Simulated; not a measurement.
# Ag, r2SCAN: a self-consistent calculation at fixed positions

Program: an electronic-structure code (development build), plane waves with its own PAW datasets. The cell matches entry 9012431 of the Crystallography Open Database, at 1.008 times its volume per atom.

## Input

Lengths are in Å, energies in eV and positions fractional. Keys for the starting density, mixing and convergence are left out.

```yaml
crystal:
  lattice:
    - [0.0, 2.04455426, 2.04455426]
    - [2.04455426, 0.0, 2.04455426]
    - [2.04455426, 2.04455426, 0.0]
  atoms:
    - { symbol: Ag, position: [0.0, 0.0, 0.0] }
kpoints:
  mp_grid: { grid: [7, 7, 7], shift: [0.0, 0.0, 0.0] }
magnetization:
  spin_polarized: false
scf:
  occupations: { method: fermi_dirac }
  lower_state_search: "off"
hamiltonian:
  pseudopotentials: { kind: paw }
  xc: r2scan
basis:
  ecutwfc: 500
```

## Result

- Free energy: -7603.9988 eV per cell, -7603.9988 eV per atom (its zero depends on the PAW datasets)
- Energy extrapolated to zero smearing: -7603.9972 eV per cell
- Valence electrons: 19
- k-points at the start of the run: 20
- Spin: not polarised

Electrons near each atom are the smooth valence density's integral over a sphere (radii in Å: Ag 1.40). The spheres may overlap, only waves up to 11 Å⁻¹ are summed, and the values aren't ionic charges.

| Atom | Electrons |
|---|---|
| Ag 1 | 18.13 |

Long-wave Fourier components of the smooth valence density, as its integral over the cell times exp(-iG·r), in electrons:

| h k l | d, Å | Re | Im |
|---|---|---|---|
| 0 0 1 | 2.361 | 10.2 | 0.00 |
| 0 1 0 | 2.361 | 10.2 | 0.00 |
| 1 0 0 | 2.361 | 10.2 | 0.00 |
| 1 1 1 | 2.361 | 10.2 | 0.00 |
| 0 1 1 | 2.045 | 8.63 | 0.00 |
| 1 0 1 | 2.045 | 8.63 | 0.00 |
| 1 1 0 | 2.045 | 8.63 | 0.00 |
| 0 1 -1 | 1.446 | 4.64 | 0.00 |
| 1 0 -1 | 1.446 | 4.64 | 0.00 |
| 1 1 2 | 1.446 | 4.64 | 0.00 |
| 1 2 1 | 1.446 | 4.64 | 0.00 |
| 1 -1 0 | 1.446 | 4.64 | 0.00 |
| 2 1 1 | 1.446 | 4.64 | 0.00 |
| 0 1 2 | 1.233 | 2.94 | 0.00 |

This state isn't known to be the ground state.
